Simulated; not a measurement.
# Co2O4Ba2, PBE with spin-orbit coupling: a self-consistent calculation at fixed positions

Program: an electronic-structure code (development build), plane waves with its own PAW datasets. The cell is a known structure type with other elements put in, at an estimated volume. It was generated, and needn't be a real material.

## Input

Lengths are in Å, energies in eV and positions fractional. Keys for the starting density, mixing and convergence are left out.

```yaml
crystal:
  lattice:
    - [2.875131, 4.616266, 0.0]
    - [2.875131, -4.616266, 0.0]
    - [0.0, 0.0, -4.746726]
  atoms:
    - { symbol: Co, position: [0.0, 0.0, 0.0], spin: 3, spin_axis: [0.25931, 0.95014, 0.17321] }
    - { symbol: Co, position: [0.0, 0.0, 0.5], spin: 3, spin_axis: [0.25931, 0.95014, 0.17321] }
    - { symbol: O, position: [0.333, 0.167, 0.75] }
    - { symbol: O, position: [0.667, 0.833, 0.25] }
    - { symbol: O, position: [0.167, 0.333, 0.25] }
    - { symbol: O, position: [0.833, 0.667, 0.75] }
    - { symbol: Ba, position: [0.344, 0.656, 0.75] }
    - { symbol: Ba, position: [0.656, 0.344, 0.25] }
kpoints:
  mp_grid: { grid: [4, 4, 4], shift: [0.5, 0.5, 0.5] }
magnetization:
  noncollinear: true
  spin_orbit: true
scf:
  occupations: { method: fermi_dirac }
hamiltonian:
  pseudopotentials: { kind: paw_fr }
  xc: pbe
basis:
  ecutwfc: 420
```

## Result

- Free energy: -24434.8857 eV per cell, -3054.3607 eV per atom (its zero depends on the PAW datasets)
- Energy extrapolated to zero smearing: -24434.7865 eV per cell
- Valence electrons: 78
- k-points at the start of the run: 32
- Spin: spinor wavefunctions
- Total spin moment of the cell: about (1.0, 0.0, 0.0) μB

Electrons near each atom are the smooth valence density's integral over a sphere (radii in Å: Co 1.39, O 0.95, Ba 1.40). The spheres may overlap, only waves up to 11 Å⁻¹ are summed, and the values aren't ionic charges. The spin moments are the program's own, under a smooth weight round each atom that overlaps its neighbours', so an atom can show some of a neighbour's spin and they needn't add up to the total.

| Atom | Electrons | Spin moment (x, y, z), μB |
|---|---|---|
| Co 1 | 16.98 | 0.45, 0.01, 0.00 |
| Co 2 | 16.98 | 0.45, 0.00, 0.00 |
| O 3 | 5.60 | 0.05, 0.01, 0.00 |
| O 4 | 5.60 | 0.05, 0.01, 0.00 |
| O 5 | 5.60 | 0.05, -0.01, 0.00 |
| O 6 | 5.60 | 0.05, -0.01, 0.00 |
| Ba 7 | 7.40 | 0.00, 0.00, 0.00 |
| Ba 8 | 7.40 | 0.00, 0.00, 0.00 |

Long-wave Fourier components of the smooth valence density, as the integral over the cell of the density times exp(-iG·r), in electrons:

| h k l | d, Å | Re | Im |
|---|---|---|---|
| 0 1 0 | 4.881 | 22.7 | 0.00 |
| 1 0 0 | 4.881 | 22.7 | 0.00 |
| 1 -1 0 | 4.616 | 35.7 | 0.00 |
| 0 1 1 | 3.403 | -7.07 | 0.00 |
| 0 1 -1 | 3.403 | 7.07 | 0.00 |
| 1 0 1 | 3.403 | 7.07 | 0.00 |
| 1 0 -1 | 3.403 | -7.07 | 0.00 |
| 1 -1 1 | 3.309 | 8.83 | 0.00 |
| 1 -1 -1 | 3.309 | -8.83 | 0.00 |
| 1 1 0 | 2.875 | 13.5 | 0.00 |
| 1 -2 0 | 2.713 | 29.1 | 0.00 |
| 2 -1 0 | 2.713 | 29.1 | 0.00 |
| 0 2 0 | 2.441 | 13.0 | 0.00 |
| 2 0 0 | 2.441 | 13.0 | 0.00 |

This state isn't known to be the ground state.
